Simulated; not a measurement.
# O8Cu4Ag4, PBE +U: a self-consistent calculation at fixed positions

Program: an electronic-structure code (development build), plane waves with its own PAW datasets. The cell matches entry 1509290 of the Crystallography Open Database, at 1.047 times its volume per atom.

## Input

Lengths are in Å, energies in eV and positions fractional. Keys for the starting density, mixing and convergence are left out.

```yaml
crystal:
  lattice:
    - [11.91281174, 0.0, 0.0]
    - [0.0, 2.84959445, 0.0]
    - [-1.91779473, 0.0, 5.86541016]
  atoms:
    - { symbol: O, position: [0.14845, 0.504, 0.3561], spin: 0.16 }
    - { symbol: O, position: [0.64845, 0.504, 0.3561], spin: 0.16 }
    - { symbol: O, position: [0.35155, 0.004, 0.1439], spin: 0.16 }
    - { symbol: O, position: [0.85155, 0.004, 0.1439], spin: 0.16 }
    - { symbol: O, position: [0.35155, 0.496, 0.6439], spin: 0.16 }
    - { symbol: O, position: [0.85155, 0.496, 0.6439], spin: 0.16 }
    - { symbol: O, position: [0.14845, 0.996, 0.8561], spin: 0.16 }
    - { symbol: O, position: [0.64845, 0.996, 0.8561], spin: 0.16 }
    - { symbol: Cu, position: [0.25, 0.0, 0.5], spin: 0.16 }
    - { symbol: Cu, position: [0.75, 0.0, 0.5], spin: 0.16 }
    - { symbol: Cu, position: [0.25, 0.5, 0.0], spin: 0.16 }
    - { symbol: Cu, position: [0.75, 0.5, 0.0], spin: 0.16 }
    - { symbol: Ag, position: [0.0, 0.0, 0.0], spin: 0.16 }
    - { symbol: Ag, position: [0.5, 0.0, 0.0], spin: 0.16 }
    - { symbol: Ag, position: [0.0, 0.5, 0.5], spin: 0.16 }
    - { symbol: Ag, position: [0.5, 0.5, 0.5], spin: 0.16 }
kpoints:
  mp_grid: { grid: [2, 6, 3], shift: [0.5, 0.0, 0.0] }
magnetization:
  spin_polarized: true
scf:
  occupations: { method: fermi_dirac }
  lower_state_search: "off"
hamiltonian:
  pseudopotentials: { kind: paw }
  xc: pbe
  hubbard:
    projectors: all-electron-ortho-atomic
    sites: [{ species: Cu, l: d, u_eff: 5.5 }]
basis:
  ecutwfc: 420
```

## Result

- Free energy: -61382.4227 eV per cell, -3836.4014 eV per atom (its zero depends on the PAW datasets)
- Valence electrons: 200
- Spin: collinear
- Total spin moment of the cell: about 0.2 μB

Electrons near each atom are the smooth valence density's integral over a sphere (radii in Å: O 0.95, Cu 1.40, Ag 1.40). The spheres may overlap, only waves up to 11 Å⁻¹ are summed, and the values aren't ionic charges. The spin moments are the program's own, from other spheres that don't overlap.

| Atom | Electrons | Spin moment, μB |
|---|---|---|
| O 1 | 5.55 | -0.01 |
| O 2 | 5.55 | -0.01 |
| O 3 | 5.55 | -0.01 |
| O 4 | 5.55 | -0.01 |
| O 5 | 5.55 | -0.01 |
| O 6 | 5.55 | -0.01 |
| O 7 | 5.55 | -0.01 |
| O 8 | 5.55 | -0.01 |
| Cu 9 | 19.31 | 0.10 |
| Cu 10 | 19.31 | 0.10 |
| Cu 11 | 19.31 | 0.10 |
| Cu 12 | 19.31 | 0.10 |
| Ag 13 | 17.91 | -0.02 |
| Ag 14 | 17.91 | -0.02 |
| Ag 15 | 17.91 | -0.02 |
| Ag 16 | 17.91 | -0.02 |

Long-wave Fourier components of the smooth valence density, as its integral over the cell times exp(-iG·r), in electrons:

| h k l | d, Å | Re | Im |
|---|---|---|---|
| 2 0 0 | 5.662 | -15.5 | 0.00 |
| 2 0 -2 | 3.015 | -37.4 | 0.00 |
| 0 0 2 | 2.933 | 98.5 | 0.00 |
| 4 0 0 | 2.831 | 76.3 | 0.00 |
| 0 1 1 | 2.563 | 10.1 | 0.00 |
| 0 1 -1 | 2.563 | 10.1 | 0.00 |
| 2 1 0 | 2.545 | 0.75 | 0.00 |
| 2 -1 0 | 2.545 | -0.75 | 0.00 |
| 2 1 -1 | 2.464 | 67.0 | 0.00 |
| 2 -1 -1 | 2.464 | 67.0 | 0.00 |
| 4 0 -2 | 2.453 | 117 | 0.00 |
| 2 0 2 | 2.326 | 18.1 | 0.00 |
| 2 1 1 | 2.224 | 103 | 0.00 |
| 2 -1 1 | 2.224 | 103 | 0.00 |

This state isn't known to be the ground state.
